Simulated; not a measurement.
# TlAg2PS4, a composed functional: a self-consistent calculation at fixed positions

Program: an electronic-structure code (development build), plane waves with its own PAW datasets. The cell is a known structure type with other elements put in, at an estimated volume, with no exact symmetry. It was generated, and needn't be a real material.

## Input

Lengths are in Å, energies in eV and positions fractional. Keys for the starting density, mixing and convergence are left out.

```yaml
crystal:
  lattice:
    - [-3.23401115, 3.26987839, 4.12501302]
    - [3.18428877, -3.16636924, 4.00033281]
    - [3.36472858, 3.29708566, -4.0407906]
  atoms:
    - { symbol: Tl, position: [0.506475, 0.507295, 0.011225] }
    - { symbol: Ag, position: [0.75175, 0.26394, 0.499565] }
    - { symbol: Ag, position: [0.245212, 0.74491, 0.494674] }
    - { symbol: P, position: [0.007179, 0.004305, 0.002154] }
    - { symbol: S, position: [0.324942, 0.319852, 0.360962] }
    - { symbol: S, position: [0.679746, 0.03499, 0.997055] }
    - { symbol: S, position: [0.967259, 0.956418, 0.64553] }
    - { symbol: S, position: [0.049538, 0.670706, 0.002001] }
kpoints:
  mp_grid: { grid: [4, 4, 4], shift: [0.5, 0.0, 0.5] }
magnetization:
  spin_polarized: false
scf:
  occupations: { method: fermi_dirac }
  lower_state_search: "off"
hamiltonian:
  pseudopotentials: { kind: paw }
  xc: { exchange: { slater: 0.37, rpbe: 0.63 }, correlation: pbe }
basis:
  ecutwfc: 420
```

## Result

- Free energy: -30648.6658 eV per cell, -3831.0832 eV per atom (its zero depends on the PAW datasets)
- Energy extrapolated to zero smearing: -30648.6657 eV per cell
- Valence electrons: 80
- k-points at the start of the run: 32
- Spin: not polarised

Electrons near each atom are the smooth valence density's integral over a sphere (radii in Å: Tl 1.40, Ag 1.40, P 1.39, S 1.32). The spheres may overlap, only waves up to 11 Å⁻¹ are summed, and the values aren't ionic charges.

| Atom | Electrons |
|---|---|
| Tl 1 | 11.16 |
| Ag 2 | 18.01 |
| Ag 3 | 18.04 |
| P 4 | 5.68 |
| S 5 | 5.50 |
| S 6 | 5.45 |
| S 7 | 5.51 |
| S 8 | 5.47 |

Long-wave Fourier components of the smooth valence density, as its integral over the cell times exp(-iG·r), in electrons:

| h k l | d, Å | Re | Im |
|---|---|---|---|
| 1 0 0 | 5.170 | -1.35 | -0.13 |
| 1 0 -1 | 5.129 | -2.04 | -0.66 |
| 0 1 0 | 5.064 | -4.04 | 0.55 |
| 0 1 -1 | 5.041 | -0.49 | -0.51 |
| 0 0 1 | 4.729 | -15.6 | -1.16 |
| 1 -1 0 | 4.543 | -15.9 | -1.19 |
| 1 1 -1 | 4.061 | -21.2 | 0.79 |
| 1 -1 1 | 3.281 | 28.6 | 1.48 |
| 1 -1 -1 | 3.272 | 28.5 | 1.46 |
| 1 1 0 | 3.095 | 34.2 | 7.59 |
| 2 0 -1 | 3.070 | 33.5 | -9.01 |
| 1 1 -2 | 3.067 | 33.8 | 7.44 |
| 0 2 -1 | 2.988 | 33.6 | -10.5 |
| 1 0 1 | 2.815 | -7.40 | 5.70 |

This state isn't known to be the ground state.
